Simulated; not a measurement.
# F6K2Ir, r2SCAN: a self-consistent calculation at fixed positions

Program: an electronic-structure code (development build), plane waves with its own PAW datasets. The cell is disordered. It was generated, and needn't be a real material.

## Input

Lengths are in Å, energies in eV and positions fractional. Keys for the starting density, mixing and convergence are left out.

```yaml
crystal:
  lattice:
    - [5.412763, -0.601505, -1.503022]
    - [-0.760055, 5.136342, 1.289582]
    - [0.88627, 1.118051, 5.586535]
  atoms:
    - { symbol: F, position: [0.969581, 0.509358, 0.46516] }
    - { symbol: F, position: [0.166668, 0.762833, 0.061228] }
    - { symbol: F, position: [0.591256, 0.228184, 0.948247] }
    - { symbol: F, position: [0.023553, 0.169232, 0.520786] }
    - { symbol: F, position: [0.992436, 0.686112, 0.766437] }
    - { symbol: F, position: [0.691997, 0.533775, 0.675876] }
    - { symbol: K, position: [0.373505, 0.95907, 0.433795] }
    - { symbol: K, position: [0.670712, 0.711884, 0.063321] }
    - { symbol: Ir, position: [0.136677, 0.291534, 0.872554] }
kpoints:
  mp_grid: { grid: [4, 4, 4], shift: [0.0, 0.5, 0.5] }
magnetization:
  spin_polarized: false
scf:
  occupations: { method: fermi_dirac }
  lower_state_search: "off"
hamiltonian:
  pseudopotentials: { kind: paw }
  xc: r2scan
basis:
  ecutwfc: 500
```

## Result

- Free energy: -19879.3490 eV per cell, -2208.8166 eV per atom (its zero depends on the PAW datasets)
- Energy extrapolated to zero smearing: -19879.1417 eV per cell
- Valence electrons: 77
- k-points at the start of the run: 32
- Spin: not polarised

Electrons near each atom are the smooth valence density's integral over a sphere (radii in Å: F 0.96, K 1.40, Ir 1.40). The spheres may overlap, only waves up to 11 Å⁻¹ are summed, and the values aren't ionic charges.

| Atom | Electrons |
|---|---|
| F 1 | 6.60 |
| F 2 | 6.59 |
| F 3 | 6.61 |
| F 4 | 6.57 |
| F 5 | 6.56 |
| F 6 | 6.56 |
| K 7 | 7.83 |
| K 8 | 7.83 |
| Ir 9 | 15.20 |

Long-wave Fourier components of the smooth valence density, as the integral over the cell of the density times exp(-iG·r), in electrons:

| h k l | d, Å | Re | Im |
|---|---|---|---|
| 1 0 0 | 5.385 | 15.6 | -4.88 |
| 0 0 1 | 5.289 | 6.95 | 15.6 |
| 0 1 0 | 4.719 | -9.02 | -2.41 |
| 0 1 1 | 4.460 | 7.81 | -9.74 |
| 1 -1 0 | 4.162 | -2.50 | -7.11 |
| 1 -1 -1 | 4.008 | 5.65 | -6.02 |
| 1 0 -1 | 3.797 | -4.44 | -10.9 |
| 1 0 1 | 3.750 | -6.70 | 7.08 |
| 1 1 0 | 3.146 | -13.3 | -11.5 |
| 1 1 1 | 3.053 | 1.85 | 8.27 |
| 0 1 -1 | 3.001 | -9.09 | 9.57 |
| 1 -1 1 | 2.832 | 6.58 | 7.41 |
| 0 1 2 | 2.805 | 22.8 | -2.91 |
| 2 0 0 | 2.692 | 6.55 | -19.5 |

This state isn't known to be the ground state.
